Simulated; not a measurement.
# Cr3C6, PBE: a self-consistent calculation at fixed positions

Program: an electronic-structure code (development build), plane waves with its own PAW datasets. The cell is a known structure type with other elements put in, at an estimated volume. It was generated, and needn't be a real material.

## Input

Lengths are in Å, energies in eV and positions fractional. Keys for the starting density, mixing and convergence are left out.

```yaml
crystal:
  lattice:
    - [1.849143, 3.202806, 0.0]
    - [-1.849143, 3.202806, 0.0]
    - [0.0, 0.0, 5.311581]
  atoms:
    - { symbol: Cr, position: [0.5, 0.0, 0.8333] }
    - { symbol: Cr, position: [0.0, 0.5, 0.16663] }
    - { symbol: Cr, position: [0.5, 0.5, 0.49997] }
    - { symbol: C, position: [0.1667, 0.6666, 0.8333] }
    - { symbol: C, position: [0.3334, 0.8333, 0.16663] }
    - { symbol: C, position: [0.1667, 0.1667, 0.49997] }
    - { symbol: C, position: [0.8333, 0.3334, 0.8333] }
    - { symbol: C, position: [0.6666, 0.1667, 0.16663] }
    - { symbol: C, position: [0.8333, 0.8333, 0.49997] }
kpoints:
  mp_grid: { grid: [6, 6, 4], shift: [0.0, 0.0, 0.0] }
magnetization:
  spin_polarized: false
scf:
  occupations: { method: fermi_dirac }
  lower_state_search: "off"
hamiltonian:
  pseudopotentials: { kind: paw }
  xc: pbe
basis:
  ecutwfc: 420
```

## Result

- Free energy: -11627.2250 eV per cell, -1291.9139 eV per atom (its zero depends on the PAW datasets)
- Energy extrapolated to zero smearing: -11627.1716 eV per cell
- Valence electrons: 66
- k-points at the start of the run: 21
- Spin: not polarised

Electrons near each atom are the smooth valence density's integral over a sphere (radii in Å: Cr 1.40, C 1.06). The spheres may overlap, only waves up to 11 Å⁻¹ are summed, and the values aren't ionic charges.

| Atom | Electrons |
|---|---|
| Cr 1 | 15.02 |
| Cr 2 | 15.02 |
| Cr 3 | 15.02 |
| C 4 | 3.83 |
| C 5 | 3.83 |
| C 6 | 3.83 |
| C 7 | 3.83 |
| C 8 | 3.83 |
| C 9 | 3.83 |

Long-wave Fourier components of the smooth valence density, as its integral over the cell times exp(-iG·r), in electrons:

| h k l | d, Å | Re | Im |
|---|---|---|---|
| 0 1 0 | 3.203 | -7.38 | 0.00 |
| 1 0 0 | 3.203 | -7.38 | 0.00 |
| 1 1 0 | 3.203 | -7.38 | 0.00 |
| 0 1 1 | 2.743 | 6.82 | 11.8 |
| 0 1 -1 | 2.743 | 6.82 | -11.8 |
| 1 0 1 | 2.743 | 6.82 | -11.8 |
| 1 0 -1 | 2.743 | 6.82 | 11.8 |
| 1 1 1 | 2.743 | -13.6 | 0.00 |
| 1 1 -1 | 2.743 | -13.6 | 0.00 |
| 0 1 2 | 2.044 | -5.49 | 9.49 |
| 0 1 -2 | 2.044 | -5.49 | -9.49 |
| 1 0 2 | 2.044 | -5.48 | -9.50 |
| 1 0 -2 | 2.044 | -5.48 | 9.50 |
| 1 1 2 | 2.044 | 11.0 | 0.00 |

This state isn't known to be the ground state.
